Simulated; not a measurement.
# Rb4Se6Ge2, a composed functional: a self-consistent calculation at fixed positions

Program: an electronic-structure code (development build), plane waves with its own PAW datasets. The cell is strained, with displaced atoms. It was generated, and needn't be a real material.

## Input

Lengths are in Å, energies in eV and positions fractional. Keys for the starting density, mixing and convergence are left out.

```yaml
crystal:
  lattice:
    - [0.009667, 7.090173, 0.000336]
    - [6.896973, -3.535677, -0.002519]
    - [-1.285184, 3.542936, -8.173596]
  atoms:
    - { symbol: Rb, position: [0.805927, 0.431995, 0.8117] }
    - { symbol: Rb, position: [0.191887, 0.56563, 0.185289] }
    - { symbol: Se, position: [0.093485, 0.818006, 0.594454] }
    - { symbol: Se, position: [0.887064, 0.185339, 0.406654] }
    - { symbol: Ge, position: [0.112907, 0.045983, 0.817113] }
    - { symbol: Ge, position: [0.872943, 0.945379, 0.188424] }
    - { symbol: Se, position: [0.286289, 0.995991, 0.002565] }
    - { symbol: Se, position: [0.718598, 0.002743, 0.99238] }
    - { symbol: Rb, position: [0.587874, 0.801979, 0.630775] }
    - { symbol: Rb, position: [0.407035, 0.189869, 0.372732] }
    - { symbol: Se, position: [0.294215, 0.370194, 0.776267] }
    - { symbol: Se, position: [0.703085, 0.627903, 0.22328] }
kpoints:
  mp_grid: { grid: [3, 3, 3], shift: [0.0, 0.0, 0.5] }
magnetization:
  spin_polarized: false
scf:
  occupations: { method: fermi_dirac }
  lower_state_search: "off"
hamiltonian:
  pseudopotentials: { kind: paw }
  xc: { exchange: r2scan, correlation: pbesol }
basis:
  ecutwfc: 500
```

## Result

- Free energy: -54671.6451 eV per cell, -4555.9704 eV per atom (its zero depends on the PAW datasets)
- Energy extrapolated to zero smearing: -54671.6449 eV per cell
- Valence electrons: 160
- k-points at the start of the run: 14
- Spin: not polarised

Electrons near each atom are the smooth valence density's integral over a sphere (radii in Å: Rb 1.40, Se 1.40, Ge 1.40). The spheres may overlap, only waves up to 11 Å⁻¹ are summed, and the values aren't ionic charges.

| Atom | Electrons |
|---|---|
| Rb 1 | 7.46 |
| Rb 2 | 7.46 |
| Se 3 | 15.17 |
| Se 4 | 15.14 |
| Ge 5 | 13.04 |
| Ge 6 | 13.02 |
| Se 7 | 14.99 |
| Se 8 | 15.03 |
| Rb 9 | 7.45 |
| Rb 10 | 7.45 |
| Se 11 | 15.10 |
| Se 12 | 15.13 |

Long-wave Fourier components of the smooth valence density, as its integral over the cell times exp(-iG·r), in electrons:

| h k l | d, Å | Re | Im |
|---|---|---|---|
| 0 0 1 | 8.174 | 15.6 | 0.60 |
| 0 1 0 | 6.818 | 36.7 | 0.54 |
| 1 0 0 | 6.024 | 19.9 | 2.04 |
| 1 -1 1 | 6.011 | 16.6 | 1.75 |
| 1 0 1 | 5.740 | 24.6 | 0.15 |
| 1 -1 0 | 5.730 | 27.8 | 0.08 |
| 0 1 -1 | 5.689 | 7.77 | -0.13 |
| 0 1 1 | 4.876 | 24.4 | 0.95 |
| 1 0 -1 | 4.276 | -41.6 | -1.93 |
| 1 -1 2 | 4.271 | -43.8 | -1.94 |
| 0 0 2 | 4.087 | -12.5 | 1.06 |
| 1 0 2 | 3.982 | -2.64 | -0.63 |
| 1 -1 -1 | 3.978 | -3.70 | -0.41 |
| 1 1 0 | 3.844 | 6.93 | 1.38 |

This state isn't known to be the ground state.
